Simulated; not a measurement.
# Si2O6Na4, LDA: a self-consistent calculation at fixed positions

Program: an electronic-structure code (development build), plane waves with its own PAW datasets. The cell is a slab in vacuum. It was generated, and needn't be a real material.

## Input

Lengths are in Å, energies in eV and positions fractional. Keys for the starting density, mixing and convergence are left out.

```yaml
crystal:
  lattice:
    - [5.925343, 0.0, 0.0]
    - [-0.103992, -4.784156, 0.0]
    - [0.0, 0.0, 19.81951784]
  atoms:
    - { symbol: Si, position: [0.903757, 0.418961, 0.49839583] }
    - { symbol: Si, position: [0.591507, 0.947624, 0.49355498] }
    - { symbol: O, position: [0.045604, 0.505749, 0.56653843] }
    - { symbol: O, position: [0.450888, 0.008819, 0.43181743] }
    - { symbol: O, position: [0.041688, 0.487588, 0.43275362] }
    - { symbol: O, position: [0.462241, 0.998444, 0.56709883] }
    - { symbol: Na, position: [0.075718, 0.002374, 0.5858197] }
    - { symbol: Na, position: [0.41334, 0.48889, 0.41557514] }
    - { symbol: Na, position: [0.075296, 0.994112, 0.41418031] }
    - { symbol: Na, position: [0.401829, 0.500532, 0.58020693] }
    - { symbol: O, position: [0.804653, 0.119356, 0.49455513] }
    - { symbol: O, position: [0.681954, 0.605314, 0.49498616] }
kpoints:
  mp_grid: { grid: [3, 4, 1], shift: [0.5, 0.0, 0.0] }
magnetization:
  spin_polarized: false
scf:
  occupations: { method: fermi_dirac }
hamiltonian:
  pseudopotentials: { kind: paw }
  xc: lda
basis:
  ecutwfc: 420
```

## Result

- Free energy: -10425.8121 eV per cell, -868.8177 eV per atom (its zero depends on the PAW datasets)
- Energy extrapolated to zero smearing: -10425.8121 eV per cell
- Valence electrons: 80
- k-points at the start of the run: 7
- Spin: not polarised

Electrons near each atom are the smooth valence density's integral over a sphere (radii in Å: Si 1.40, O 0.95, Na 1.40). The spheres may overlap, only waves up to 11 Å⁻¹ are summed, and the values aren't ionic charges.

| Atom | Electrons |
|---|---|
| Si 1 | 8.13 |
| Si 2 | 8.05 |
| O 3 | 5.76 |
| O 4 | 5.86 |
| O 5 | 5.82 |
| O 6 | 5.72 |
| Na 7 | 8.34 |
| Na 8 | 8.43 |
| Na 9 | 8.39 |
| Na 10 | 8.45 |
| O 11 | 6.15 |
| O 12 | 5.94 |

Long-wave Fourier components of the smooth valence density, as its integral over the cell times exp(-iG·r), in electrons:

| h k l | d, Å | Re | Im |
|---|---|---|---|
| 0 0 1 | 19.820 | -72.3 | -0.82 |
| 0 0 2 | 9.910 | 51.6 | 1.41 |
| 0 0 3 | 6.606 | -23.9 | -1.62 |
| 1 0 0 | 5.924 | 0.33 | -8.95 |
| 1 0 1 | 5.676 | 0.33 | 6.58 |
| 1 0 -1 | 5.676 | -0.52 | 5.99 |
| 1 0 2 | 5.085 | -1.38 | 0.44 |
| 1 0 -2 | 5.085 | 0.39 | 1.29 |
| 0 0 4 | 4.955 | -3.37 | 1.48 |
| 0 1 0 | 4.784 | -0.22 | -1.54 |
| 0 1 1 | 4.651 | -0.10 | 1.53 |
| 0 1 -1 | 4.651 | 0.92 | 1.33 |
| 1 0 3 | 4.410 | 2.52 | -9.98 |
| 1 0 -3 | 4.410 | -0.20 | -10.6 |

This state isn't known to be the ground state.
